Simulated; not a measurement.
# PtCl, PBE: a self-consistent calculation at fixed positions

Program: an electronic-structure code (development build), plane waves with its own PAW datasets. The system is an isolated atom, molecule or cluster in a periodic box.

## Input

Lengths are in Å, energies in eV and positions fractional. Keys for the starting density, mixing and convergence are left out.

```yaml
crystal:
  lattice:
    - [10.919268, 0.0, 0.0]
    - [0.0, 10.345412, 0.0]
    - [0.0, 0.0, 11.498467]
  atoms:
    - { symbol: Pt, position: [0.131628, 0.499101, 0.114565] }
    - { symbol: Cl, position: [0.371453, 0.494307, 0.094022] }
kpoints:
  mp_grid: { grid: [1, 1, 1], shift: [0.0, 0.0, 0.0] }
magnetization:
  spin_polarized: false
scf:
  occupations: { method: fermi_dirac }
  lower_state_search: "off"
hamiltonian:
  pseudopotentials: { kind: paw }
  xc: pbe
basis:
  ecutwfc: 420
```

## Result

- Free energy: -13598.3037 eV per cell, -6799.1519 eV per atom (its zero depends on the PAW datasets)
- Energy extrapolated to zero smearing: -13598.1422 eV per cell
- Valence electrons: 25
- k-points at the start of the run: 1
- Spin: not polarised

Electrons near each atom are the smooth valence density's integral over a sphere (radii in Å: Pt 1.40, Cl 1.28). The spheres may overlap, only waves up to 11 Å⁻¹ are summed, and the values aren't ionic charges.

| Atom | Electrons |
|---|---|
| Pt 1 | 16.43 |
| Cl 2 | 5.99 |

Long-wave Fourier components of the smooth valence density, as its integral over the cell times exp(-iG·r), in electrons:

| h k l | d, Å | Re | Im |
|---|---|---|---|
| 0 0 1 | 11.498 | 18.5 | -15.1 |
| 1 0 0 | 10.919 | 6.79 | -17.6 |
| 0 1 0 | 10.345 | -23.7 | -0.34 |
| 1 0 1 | 7.918 | -6.01 | -17.9 |
| 1 0 -1 | 7.918 | 15.3 | -8.25 |
| 0 1 1 | 7.691 | -17.8 | 14.1 |
| 0 1 -1 | 7.691 | -17.4 | -14.6 |
| 1 1 0 | 7.510 | -6.81 | 16.8 |
| 1 -1 0 | 7.510 | -6.34 | 16.6 |
| 1 1 1 | 6.288 | 5.47 | 17.3 |
| 1 1 -1 | 6.288 | -14.8 | 7.69 |
| 1 -1 1 | 6.288 | 5.75 | 16.8 |
| 1 -1 -1 | 6.288 | -14.4 | 7.81 |
| 0 0 2 | 5.749 | 4.22 | -20.6 |

This state isn't known to be the ground state.
